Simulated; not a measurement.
# GdAs, r2SCAN +U with spin-orbit coupling: a self-consistent calculation at fixed positions

Program: an electronic-structure code (development build), plane waves with its own PAW datasets. The cell is a known structure type with other elements put in, at an estimated volume, with no exact symmetry. It was generated, and needn't be a real material.

## Input

Lengths are in Å, energies in eV and positions fractional. Keys for the starting density, mixing and convergence are left out.

```yaml
crystal:
  lattice:
    - [0.0, 2.87213952, 2.87213952]
    - [2.87213952, 0.0, 2.87213952]
    - [2.87213952, 2.87213952, 0.0]
  atoms:
    - { symbol: Gd, position: [0.996892455, 0.999441111, 0.999077389] }
    - { symbol: As, position: [0.504070072, 0.51170276, 0.507476041] }
kpoints:
  mp_grid: { grid: [5, 5, 5], shift: [0.0, 0.0, 0.0] }
magnetization:
  noncollinear: true
  spin_orbit: true
scf:
  occupations: { method: fermi_dirac, width: 0.0524 }
hamiltonian:
  pseudopotentials: { kind: paw_fr }
  xc: r2scan
  hubbard:
    projectors: all-electron-ortho-atomic
    sites: [{ species: Gd, l: f, u_eff: 2.61 }]
basis:
  ecutwfc: 500
```

## Result

- Free energy: -14183.6054 eV per cell, -7091.8027 eV per atom (its zero depends on the PAW datasets)
- Energy extrapolated to zero smearing: -14183.5853 eV per cell
- Valence electrons: 33
- k-points at the start of the run: 63
- Spin: spinor wavefunctions, with every site's spin moment under 0.01 μB

Electrons near each atom are the smooth valence density's integral over a sphere (radii in Å: Gd 1.40, As 1.40). The spheres may overlap, only waves up to 11 Å⁻¹ are summed, and the values aren't ionic charges.

| Atom | Electrons |
|---|---|
| Gd 1 | 15.87 |
| As 2 | 14.33 |

Eigenvalues of the Hubbard occupation matrices (spin and orbital together):

- Gd 1 4f: 0.00 0.00 0.00 0.00 0.01 0.01 0.75 0.75 0.98 0.98 0.99 0.99 0.99 0.99

Long-wave Fourier components of the smooth valence density, as the integral over the cell of the density times exp(-iG·r), in electrons:

| h k l | d, Å | Re | Im |
|---|---|---|---|
| 1 1 1 | 3.317 | 0.68 | 1.91 |
| 0 0 1 | 3.317 | 0.58 | 0.58 |
| 0 1 0 | 3.317 | 0.62 | 0.84 |
| 1 0 0 | 3.317 | 0.57 | 0.50 |
| 0 1 1 | 2.872 | 19.9 | -1.10 |
| 1 0 1 | 2.872 | 19.9 | -0.46 |
| 1 1 0 | 2.872 | 19.9 | -0.75 |
| 1 2 1 | 2.031 | 13.8 | -1.35 |
| 2 1 1 | 2.031 | 13.9 | -0.91 |
| 0 1 -1 | 2.031 | 14.0 | -0.21 |
| 1 0 -1 | 2.031 | 14.0 | 0.25 |
| 1 1 2 | 2.031 | 13.8 | -1.16 |
| 1 -1 0 | 2.031 | 14.0 | 0.45 |
| 0 2 1 | 1.732 | -0.78 | 1.23 |

A later search on this cell and these settings reached a lower state, so the state above isn't the ground state.
